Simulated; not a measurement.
# Ce2H2Ge2Co2, r2SCAN: a self-consistent calculation at fixed positions

Program: an electronic-structure code (development build), plane waves with its own PAW datasets. The cell is strained, with displaced atoms. It was generated, and needn't be a real material.

## Input

Lengths are in Å, energies in eV and positions fractional. Keys for the starting density, mixing and convergence are left out.

```yaml
crystal:
  lattice:
    - [3.937427, -0.000415, 0.000246]
    - [-0.000415, 3.937904, 8.2e-05]
    - [0.000471, 0.000157, 7.53779]
  atoms:
    - { symbol: Ce, position: [0.259945, 0.246261, 0.665919] }
    - { symbol: Ce, position: [0.729743, 0.69664, 0.322591] }
    - { symbol: H, position: [0.234677, 0.791915, 0.522458] }
    - { symbol: H, position: [0.732742, 0.277448, 0.484163] }
    - { symbol: Ge, position: [0.198577, 0.237208, 0.187255] }
    - { symbol: Ge, position: [0.745189, 0.703278, 0.887598] }
    - { symbol: Co, position: [0.739426, 0.261983, 0.998729] }
    - { symbol: Co, position: [0.211966, 0.726848, 0.018805] }
kpoints:
  mp_grid: { grid: [5, 5, 3], shift: [0.5, 0.5, 0.5] }
magnetization:
  spin_polarized: false
scf:
  occupations: { method: methfessel_paxton, width: 0.0116 }
  lower_state_search: standard
hamiltonian:
  pseudopotentials: { kind: paw }
  xc: r2scan
basis:
  ecutwfc: 500
```

## Result

- Free energy: -32082.6801 eV per cell, -4010.3350 eV per atom (its zero depends on the PAW datasets)
- Energy extrapolated to zero smearing: -32082.6801 eV per cell
- Valence electrons: 88
- k-points at the start of the run: 38
- Spin: not polarised

Electrons near each atom are the smooth valence density's integral over a sphere (radii in Å: Ce 1.40, H 0.66, Ge 1.40, Co 1.39). The spheres may overlap, only waves up to 11 Å⁻¹ are summed, and the values aren't ionic charges.

| Atom | Electrons |
|---|---|
| Ce 1 | 9.30 |
| Ce 2 | 9.40 |
| H 3 | 0.70 |
| H 4 | 0.71 |
| Ge 5 | 13.46 |
| Ge 6 | 14.14 |
| Co 7 | 17.46 |
| Co 8 | 17.28 |

Long-wave Fourier components of the smooth valence density, as its integral over the cell times exp(-iG·r), in electrons:

| h k l | d, Å | Re | Im |
|---|---|---|---|
| 0 0 1 | 7.538 | 35.7 | -5.68 |
| 0 1 0 | 3.938 | -7.48 | -0.92 |
| 1 0 0 | 3.937 | 4.37 | 0.95 |
| 0 0 2 | 3.769 | 16.1 | -0.56 |
| 0 1 1 | 3.490 | -9.29 | 3.28 |
| 0 1 -1 | 3.490 | 0.67 | 4.62 |
| 1 0 1 | 3.490 | -3.67 | 1.64 |
| 1 0 -1 | 3.490 | 11.4 | 8.34 |
| 1 -1 0 | 2.785 | 0.17 | -4.72 |
| 1 1 0 | 2.784 | 0.13 | -3.94 |
| 0 1 2 | 2.723 | -20.5 | 3.18 |
| 1 0 2 | 2.723 | -24.3 | 4.58 |
| 0 1 -2 | 2.723 | 15.0 | 10.9 |
| 1 0 -2 | 2.723 | 24.9 | 11.0 |

This state isn't known to be the ground state.
